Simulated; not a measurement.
# P4Pt2, LDA with spin-orbit coupling: a self-consistent calculation at fixed positions

Program: an electronic-structure code (development build), plane waves with its own PAW datasets. The cell is a known structure type with other elements put in, at an estimated volume. It was generated, and needn't be a real material.

## Input

Lengths are in Å, energies in eV and positions fractional. Keys for the starting density, mixing and convergence are left out.

```yaml
crystal:
  lattice:
    - [-2.956452, 2.956452, 2.634384]
    - [2.956452, -2.956452, 2.634384]
    - [2.956452, 2.956452, -2.634384]
  atoms:
    - { symbol: P, position: [0.665, 0.165, 0.83] }
    - { symbol: P, position: [0.165, 0.335, 0.5] }
    - { symbol: P, position: [0.335, 0.835, 0.17] }
    - { symbol: P, position: [0.835, 0.665, 0.5] }
    - { symbol: Pt, position: [0.25, 0.25, 0.0] }
    - { symbol: Pt, position: [0.75, 0.75, 0.0] }
kpoints:
  mp_grid: { grid: [5, 5, 4], shift: [0.5, 0.5, 0.5] }
magnetization:
  noncollinear: true
  spin_orbit: true
scf:
  occupations: { method: gaussian, width: 0.0243 }
hamiltonian:
  pseudopotentials: { kind: paw_fr }
  xc: lda
basis:
  ecutwfc: 420
```

## Result

- Free energy: -27458.8930 eV per cell, -4576.4822 eV per atom (its zero depends on the PAW datasets)
- Energy extrapolated to zero smearing: -27458.8927 eV per cell
- Valence electrons: 56
- k-points at the start of the run: 30
- Spin: spinor wavefunctions, with every site's spin moment under 0.01 μB

Electrons near each atom are the smooth valence density's integral over a sphere (radii in Å: P 1.39, Pt 1.40). The spheres may overlap, only waves up to 11 Å⁻¹ are summed, and the values aren't ionic charges.

| Atom | Electrons |
|---|---|
| P 1 | 4.44 |
| P 2 | 4.43 |
| P 3 | 4.44 |
| P 4 | 4.43 |
| Pt 5 | 17.33 |
| Pt 6 | 17.33 |

Long-wave Fourier components of the smooth valence density, as its integral over the cell times exp(-iG·r), in electrons:

| h k l | d, Å | Re | Im |
|---|---|---|---|
| 1 -1 0 | 4.181 | 24.3 | 0.00 |
| 0 0 1 | 4.181 | 24.3 | 0.00 |
| 1 -1 1 | 2.957 | 18.2 | 0.00 |
| 1 -1 -1 | 2.957 | 18.2 | 0.00 |
| 1 1 -1 | 2.634 | -14.1 | 0.00 |
| 2 -1 0 | 2.363 | 2.50 | 0.00 |
| 0 1 1 | 2.363 | 2.50 | 0.00 |
| 0 1 -2 | 2.363 | -2.50 | 0.00 |
| 1 0 1 | 2.363 | -2.50 | 0.00 |
| 1 0 -2 | 2.363 | 2.50 | 0.00 |
| 1 -2 0 | 2.363 | -2.50 | 0.00 |
| 1 -2 1 | 2.363 | 2.50 | 0.00 |
| 2 -1 -1 | 2.363 | -2.50 | 0.00 |
| 0 2 -1 | 2.229 | -15.8 | 0.00 |

This state isn't known to be the ground state.
